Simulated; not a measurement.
# Mg6Ir2, PBE with spin-orbit coupling: a self-consistent calculation at fixed positions

Program: an electronic-structure code (development build), plane waves with its own PAW datasets. The cell is a crystal's, with a point defect. It was generated, and needn't be a real material.

## Input

Lengths are in Å, energies in eV and positions fractional. Keys for the starting density, mixing and convergence are left out.

```yaml
crystal:
  lattice:
    - [4.584181, 0.071691, -0.042285]
    - [-2.230005, 3.836703, 0.117684]
    - [-0.076492, 0.201659, 8.378073]
  atoms:
    - { symbol: Mg, position: [0.364416, 0.678234, 0.600979] }
    - { symbol: Mg, position: [0.683046, 0.332375, 0.078934] }
    - { symbol: Mg, position: [0.354259, 0.653415, 0.910549] }
    - { symbol: Mg, position: [0.668909, 0.340076, 0.4088] }
    - { symbol: Mg, position: [0.996335, 1.0e-06, 0.252439] }
    - { symbol: Ir, position: [0.988959, 0.978323, 0.757082], spin: 1, spin_axis: [-0.00913, 0.02406, 0.99967] }
    - { symbol: Mg, position: [0.323719, 0.680806, 0.244066] }
    - { symbol: Ir, position: [0.638445, 0.327956, 0.753218], spin: 1, spin_axis: [-0.00913, 0.02406, 0.99967] }
kpoints:
  mp_grid: { grid: [5, 5, 2], shift: [0.5, 0.0, 0.0] }
magnetization:
  noncollinear: true
  spin_orbit: true
scf:
  occupations: { method: gaussian, width: 0.0227 }
hamiltonian:
  pseudopotentials: { kind: paw_fr }
  xc: pbe
basis:
  ecutwfc: 420
```

## Result

- Free energy: -35476.1535 eV per cell, -4434.5192 eV per atom (its zero depends on the PAW datasets)
- Energy extrapolated to zero smearing: -35476.1529 eV per cell
- Valence electrons: 94
- k-points at the start of the run: 50
- Spin: spinor wavefunctions, with every site's spin moment under 0.01 μB

Electrons near each atom are the smooth valence density's integral over a sphere (radii in Å: Mg 1.40, Ir 1.40). The spheres may overlap, only waves up to 11 Å⁻¹ are summed, and the values aren't ionic charges.

| Atom | Electrons |
|---|---|
| Mg 1 | 9.10 |
| Mg 2 | 9.08 |
| Mg 3 | 9.14 |
| Mg 4 | 9.04 |
| Mg 5 | 9.14 |
| Ir 6 | 15.88 |
| Mg 7 | 9.28 |
| Ir 8 | 16.03 |

Long-wave Fourier components of the smooth valence density, as its integral over the cell times exp(-iG·r), in electrons:

| h k l | d, Å | Re | Im |
|---|---|---|---|
| 0 0 1 | 8.369 | 1.99 | 13.8 |
| 0 0 2 | 4.185 | -28.1 | 1.46 |
| 1 0 0 | 3.999 | -8.49 | 5.33 |
| 1 -1 0 | 3.887 | -3.21 | -4.35 |
| 0 1 0 | 3.868 | -5.10 | -1.86 |
| 1 0 1 | 3.620 | -2.17 | -2.12 |
| 1 0 -1 | 3.597 | 3.36 | 2.11 |
| 1 -1 -1 | 3.583 | -3.42 | -4.87 |
| 0 1 1 | 3.579 | 0.77 | 0.82 |
| 1 -1 1 | 3.471 | 2.50 | 6.09 |
| 0 1 -1 | 3.447 | -2.07 | -1.77 |
| 0 1 2 | 2.913 | -13.2 | -0.69 |
| 1 -1 -2 | 2.909 | -15.7 | 0.73 |
| 1 0 2 | 2.904 | -14.3 | 1.00 |

This state isn't known to be the ground state.
